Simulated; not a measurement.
# Fe4Sb4S4, PBE: a self-consistent calculation at fixed positions

Program: an electronic-structure code (development build), plane waves with its own PAW datasets. The cell matches entry 1011042 of the Crystallography Open Database, at 0.999 times its volume per atom.

## Input

Lengths are in Å, energies in eV and positions fractional. Keys for the starting density, mixing and convergence are left out.

```yaml
crystal:
  lattice:
    - [6.017868, 0.0, 0.0]
    - [0.0, 5.9279, 0.0]
    - [2.266987, 0.0, 5.574545]
  atoms:
    - { symbol: Fe, position: [0.7, 0.015, 0.3] }
    - { symbol: Fe, position: [0.3, 0.515, 0.2] }
    - { symbol: Fe, position: [0.3, 0.985, 0.7] }
    - { symbol: Fe, position: [0.7, 0.485, 0.8] }
    - { symbol: Sb, position: [0.148, 0.13, 0.132] }
    - { symbol: Sb, position: [0.852, 0.63, 0.368] }
    - { symbol: Sb, position: [0.852, 0.87, 0.868] }
    - { symbol: Sb, position: [0.148, 0.37, 0.632] }
    - { symbol: S, position: [0.645, 0.144, 0.667] }
    - { symbol: S, position: [0.355, 0.644, 0.833] }
    - { symbol: S, position: [0.355, 0.856, 0.333] }
    - { symbol: S, position: [0.645, 0.356, 0.167] }
kpoints:
  mp_grid: { grid: [3, 3, 3], shift: [0.0, 0.0, 0.0] }
magnetization:
  spin_polarized: false
scf:
  occupations: { method: fermi_dirac }
  lower_state_search: "off"
hamiltonian:
  pseudopotentials: { kind: paw }
  xc: pbe
basis:
  ecutwfc: 420
```

## Result

- Free energy: -47472.4747 eV per cell, -3956.0396 eV per atom (its zero depends on the PAW datasets)
- Energy extrapolated to zero smearing: -47472.4565 eV per cell
- Valence electrons: 148
- k-points at the start of the run: 10
- Spin: not polarised

Electrons near each atom are the smooth valence density's integral over a sphere (radii in Å: Fe 1.40, Sb 1.40, S 1.32). The spheres may overlap, only waves up to 11 Å⁻¹ are summed, and the values aren't ionic charges.

| Atom | Electrons |
|---|---|
| Fe 1 | 16.35 |
| Fe 2 | 16.35 |
| Fe 3 | 16.35 |
| Fe 4 | 16.35 |
| Sb 5 | 13.21 |
| Sb 6 | 13.21 |
| Sb 7 | 13.21 |
| Sb 8 | 13.21 |
| S 9 | 5.56 |
| S 10 | 5.56 |
| S 11 | 5.56 |
| S 12 | 5.56 |

Long-wave Fourier components of the smooth valence density, as its integral over the cell times exp(-iG·r), in electrons:

| h k l | d, Å | Re | Im |
|---|---|---|---|
| 1 0 0 | 5.574 | 0.64 | 0.00 |
| 0 1 1 | 4.061 | -0.70 | 0.00 |
| 0 1 -1 | 4.061 | -0.70 | 0.00 |
| 1 1 0 | 4.061 | -11.4 | 0.00 |
| 1 -1 0 | 4.061 | 11.4 | 0.00 |
| 1 1 1 | 3.819 | 42.7 | 0.00 |
| 1 -1 1 | 3.819 | 42.7 | 0.00 |
| 1 0 2 | 2.983 | -34.0 | 0.00 |
| 0 2 0 | 2.964 | 40.3 | 0.00 |
| 1 1 -1 | 2.923 | -6.98 | 0.00 |
| 1 -1 -1 | 2.923 | -6.98 | 0.00 |
| 0 0 2 | 2.787 | -43.2 | 0.00 |
| 2 0 0 | 2.787 | -47.4 | 0.00 |
| 1 1 2 | 2.664 | -15.1 | 0.00 |

This state isn't known to be the ground state.
